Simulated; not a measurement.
# Cl6Rb2V2, a composed functional: a self-consistent calculation at fixed positions

Program: an electronic-structure code (development build), plane waves with its own PAW datasets. The cell is a known structure type with other elements put in, at an estimated volume. It was generated, and needn't be a real material.

## Input

Lengths are in Å, energies in eV and positions fractional. Keys for the starting density, mixing and convergence are left out.

```yaml
crystal:
  lattice:
    - [3.62474, 6.278232, 0.0]
    - [-3.62474, 6.278232, 0.0]
    - [0.0, 0.0, 6.04792]
  atoms:
    - { symbol: Cl, position: [0.1571, 0.1571, 0.25] }
    - { symbol: Cl, position: [0.8429, 0.3142, 0.75] }
    - { symbol: Cl, position: [0.6858, 0.1571, 0.25] }
    - { symbol: Cl, position: [0.8429, 0.8429, 0.75] }
    - { symbol: Cl, position: [0.1571, 0.6858, 0.25] }
    - { symbol: Cl, position: [0.3142, 0.8429, 0.75] }
    - { symbol: Rb, position: [0.6667, 0.6666, 0.25] }
    - { symbol: Rb, position: [0.3334, 0.3333, 0.75] }
    - { symbol: V, position: [0.0, 0.0, 0.0] }
    - { symbol: V, position: [0.0, 0.0, 0.5] }
kpoints:
  mp_grid: { grid: [3, 3, 3], shift: [0.0, 0.0, 0.0] }
magnetization:
  spin_polarized: false
scf:
  occupations: { method: fermi_dirac }
  lower_state_search: "off"
hamiltonian:
  pseudopotentials: { kind: paw }
  xc: { exchange: b88, correlation: none }
basis:
  ecutwfc: 420
```

## Result

- Free energy: -18646.5245 eV per cell, -1864.6525 eV per atom (its zero depends on the PAW datasets)
- Energy extrapolated to zero smearing: -18646.2484 eV per cell
- Valence electrons: 86
- k-points at the start of the run: 8
- Spin: not polarised

Electrons near each atom are the smooth valence density's integral over a sphere (radii in Å: Cl 1.28, Rb 1.40, V 1.40). The spheres may overlap, only waves up to 11 Å⁻¹ are summed, and the values aren't ionic charges.

| Atom | Electrons |
|---|---|
| Cl 1 | 6.26 |
| Cl 2 | 6.26 |
| Cl 3 | 6.26 |
| Cl 4 | 6.26 |
| Cl 5 | 6.26 |
| Cl 6 | 6.26 |
| Rb 7 | 7.42 |
| Rb 8 | 7.42 |
| V 9 | 12.03 |
| V 10 | 12.03 |

Long-wave Fourier components of the smooth valence density, as its integral over the cell times exp(-iG·r), in electrons:

| h k l | d, Å | Re | Im |
|---|---|---|---|
| 0 1 0 | 6.278 | 24.3 | 0.00 |
| 1 0 0 | 6.278 | 24.3 | 0.00 |
| 1 1 0 | 6.278 | 24.3 | 0.00 |
| 0 1 1 | 4.356 | 2.56 | 0.00 |
| 0 1 -1 | 4.356 | -2.56 | 0.00 |
| 1 0 1 | 4.356 | 2.56 | 0.00 |
| 1 0 -1 | 4.356 | -2.56 | 0.00 |
| 1 1 1 | 4.356 | -2.56 | 0.00 |
| 1 1 -1 | 4.356 | 2.56 | 0.00 |
| 1 -1 0 | 3.625 | 20.3 | -0.01 |
| 1 2 0 | 3.625 | 20.3 | 0.00 |
| 2 1 0 | 3.625 | 20.3 | 0.00 |
| 0 2 0 | 3.139 | 1.76 | 0.00 |
| 2 0 0 | 3.139 | 1.76 | 0.00 |

This state isn't known to be the ground state.
